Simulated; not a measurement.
# La2Fe2O2As2, PBE: a self-consistent calculation at fixed positions

Program: an electronic-structure code (development build), plane waves with its own PAW datasets. The cell is a known structure type with other elements put in, then strained and with its atoms displaced. It was generated, and needn't be a real material.

## Input

Lengths are in Å, energies in eV and positions fractional. Keys for the starting density, mixing and convergence are left out.

```yaml
crystal:
  lattice:
    - [4.171402, 0.102357, 0.056954]
    - [0.102357, 4.130959, -0.068323]
    - [0.12284, -0.147363, 8.768787]
  atoms:
    - { symbol: La, position: [0.261661, 0.2309, 0.13757] }
    - { symbol: La, position: [0.747225, 0.774142, 0.853127] }
    - { symbol: Fe, position: [0.75395, 0.265103, 0.509015] }
    - { symbol: Fe, position: [0.256048, 0.746987, 0.509674] }
    - { symbol: O, position: [0.765363, 0.238436, 0.000808] }
    - { symbol: O, position: [0.24661, 0.764141, 0.005946] }
    - { symbol: As, position: [0.247742, 0.247603, 0.659635] }
    - { symbol: As, position: [0.737186, 0.74851, 0.33946] }
kpoints:
  mp_grid: { grid: [4, 4, 2], shift: [0.0, 0.0, 0.5] }
magnetization:
  spin_polarized: false
scf:
  occupations: { method: fermi_dirac }
  lower_state_search: "off"
hamiltonian:
  pseudopotentials: { kind: paw }
  xc: pbe
basis:
  ecutwfc: 420
```

## Result

- Free energy: -32316.6191 eV per cell, -4039.5774 eV per atom (its zero depends on the PAW datasets)
- Energy extrapolated to zero smearing: -32316.5390 eV per cell
- Valence electrons: 96
- k-points at the start of the run: 16
- Spin: not polarised

Electrons near each atom are the smooth valence density's integral over a sphere (radii in Å: La 1.40, Fe 1.40, O 0.95, As 1.40). The spheres may overlap, only waves up to 11 Å⁻¹ are summed, and the values aren't ionic charges.

| Atom | Electrons |
|---|---|
| La 1 | 8.28 |
| La 2 | 8.22 |
| Fe 3 | 15.55 |
| Fe 4 | 15.57 |
| O 5 | 5.68 |
| O 6 | 5.68 |
| As 7 | 14.24 |
| As 8 | 14.09 |

Long-wave Fourier components of the smooth valence density, as its integral over the cell times exp(-iG·r), in electrons:

| h k l | d, Å | Re | Im |
|---|---|---|---|
| 0 0 1 | 8.762 | -22.1 | 1.85 |
| 0 0 2 | 4.381 | 24.4 | -3.87 |
| 1 0 0 | 4.166 | -0.91 | -0.05 |
| 0 1 0 | 4.125 | 1.08 | 0.01 |
| 1 0 1 | 3.805 | 11.4 | 0.93 |
| 0 1 -1 | 3.783 | -7.67 | -0.58 |
| 1 0 -1 | 3.721 | -9.70 | -1.33 |
| 0 1 1 | 3.684 | 14.0 | 0.01 |
| 1 0 2 | 3.064 | -26.2 | -1.17 |
| 0 1 -2 | 3.056 | 25.2 | -0.55 |
| 1 1 0 | 3.008 | 3.78 | -2.87 |
| 1 0 -2 | 2.977 | 26.9 | 0.09 |
| 0 1 2 | 2.953 | -25.9 | -0.51 |
| 0 0 3 | 2.921 | -0.43 | 2.93 |

This state isn't known to be the ground state.
